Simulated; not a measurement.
# NbF6Cs2I8Cu4Hg2, PBE: a self-consistent calculation at fixed positions

Program: an electronic-structure code (development build), plane waves with its own PAW datasets. The cell is a stack of two films. It was generated, and needn't be a real material.

## Input

Lengths are in Å, energies in eV and positions fractional. Keys for the starting density, mixing and convergence are left out.

```yaml
crystal:
  lattice:
    - [6.615152, 0.028131, 0.088931]
    - [2.681596, -5.638628, -0.005694]
    - [0.220923, 0.130603, 17.223435]
  atoms:
    - { symbol: Nb, position: [0.492922, 0.108373, 0.130503] }
    - { symbol: F, position: [0.197509, 0.293203, 0.182214] }
    - { symbol: F, position: [0.619695, 0.255325, 0.185121] }
    - { symbol: F, position: [0.659384, 0.816245, 0.176721] }
    - { symbol: F, position: [0.778664, 0.981542, 0.086976] }
    - { symbol: F, position: [0.339017, 0.39144, 0.079244] }
    - { symbol: F, position: [0.323005, 0.015372, 0.080316] }
    - { symbol: Cs, position: [0.836497, 0.441567, 0.047843] }
    - { symbol: Cs, position: [0.164029, 0.809439, 0.202521] }
    - { symbol: I, position: [0.985677, 0.306781, 0.609253] }
    - { symbol: I, position: [0.342611, 0.097624, 0.950991] }
    - { symbol: I, position: [0.168054, 0.179828, 0.34121] }
    - { symbol: I, position: [0.56247, 0.980311, 0.674139] }
    - { symbol: I, position: [0.736056, 0.840364, 0.431592] }
    - { symbol: I, position: [0.110775, 0.674957, 0.766179] }
    - { symbol: I, position: [0.350753, 0.578515, 0.513728] }
    - { symbol: I, position: [0.760513, 0.324174, 0.866898] }
    - { symbol: Cu, position: [0.423506, 0.264059, 0.384714] }
    - { symbol: Cu, position: [0.800978, 0.116475, 0.732962] }
    - { symbol: Cu, position: [0.668604, 0.645222, 0.554844] }
    - { symbol: Cu, position: [0.049884, 0.514676, 0.908484] }
    - { symbol: Hg, position: [0.068081, 0.951181, 0.470202] }
    - { symbol: Hg, position: [0.462012, 0.754943, 0.815804] }
kpoints:
  mp_grid: { grid: [3, 3, 1], shift: [0.5, 0.5, 0.5] }
magnetization:
  spin_polarized: false
scf:
  occupations: { method: fermi_dirac }
  lower_state_search: "off"
hamiltonian:
  pseudopotentials: { kind: paw }
  xc: pbe
basis:
  ecutwfc: 420
```

## Result

- Free energy: -134978.2539 eV per cell, -5868.6197 eV per atom (its zero depends on the PAW datasets)
- Energy extrapolated to zero smearing: -134978.1426 eV per cell
- Valence electrons: 325
- k-points at the start of the run: 5
- Spin: not polarised

Electrons near each atom are the smooth valence density's integral over a sphere (radii in Å: Nb 1.40, F 0.96, Cs 1.40, I 1.40, Cu 1.40, Hg 1.40). The spheres may overlap, only waves up to 11 Å⁻¹ are summed, and the values aren't ionic charges.

| Atom | Electrons |
|---|---|
| Nb 1 | 13.53 |
| F 2 | 6.76 |
| F 3 | 6.84 |
| F 4 | 6.78 |
| F 5 | 6.80 |
| F 6 | 6.80 |
| F 7 | 6.93 |
| Cs 8 | 6.71 |
| Cs 9 | 6.72 |
| I 10 | 15.11 |
| I 11 | 15.17 |
| I 12 | 15.37 |
| I 13 | 15.17 |
| I 14 | 15.17 |
| I 15 | 15.11 |
| I 16 | 15.28 |
| I 17 | 15.16 |
| Cu 18 | 18.69 |
| Cu 19 | 18.53 |
| Cu 20 | 18.63 |
| Cu 21 | 18.25 |
| Hg 22 | 18.76 |
| Hg 23 | 18.56 |

Long-wave Fourier components of the smooth valence density, as its integral over the cell times exp(-iG·r), in electrons:

| h k l | d, Å | Re | Im |
|---|---|---|---|
| 0 0 1 | 17.218 | -15.8 | 27.9 |
| 0 0 2 | 8.609 | 16.1 | 9.88 |
| 1 0 0 | 5.984 | -15.7 | -4.66 |
| 0 0 3 | 5.739 | -44.7 | -30.5 |
| 1 0 1 | 5.706 | -35.8 | 5.60 |
| 0 1 0 | 5.649 | 22.6 | -19.3 |
| 1 0 -1 | 5.600 | 27.0 | -25.2 |
| 1 1 0 | 5.418 | -32.7 | 0.94 |
| 0 1 -1 | 5.392 | 21.2 | -2.60 |
| 0 1 1 | 5.344 | -35.2 | -42.4 |
| 1 1 1 | 5.187 | -2.45 | 29.5 |
| 1 1 -1 | 5.149 | -41.7 | -20.6 |
| 1 0 2 | 4.984 | 30.2 | 4.66 |
| 1 0 -2 | 4.846 | -26.8 | -25.3 |

This state isn't known to be the ground state.
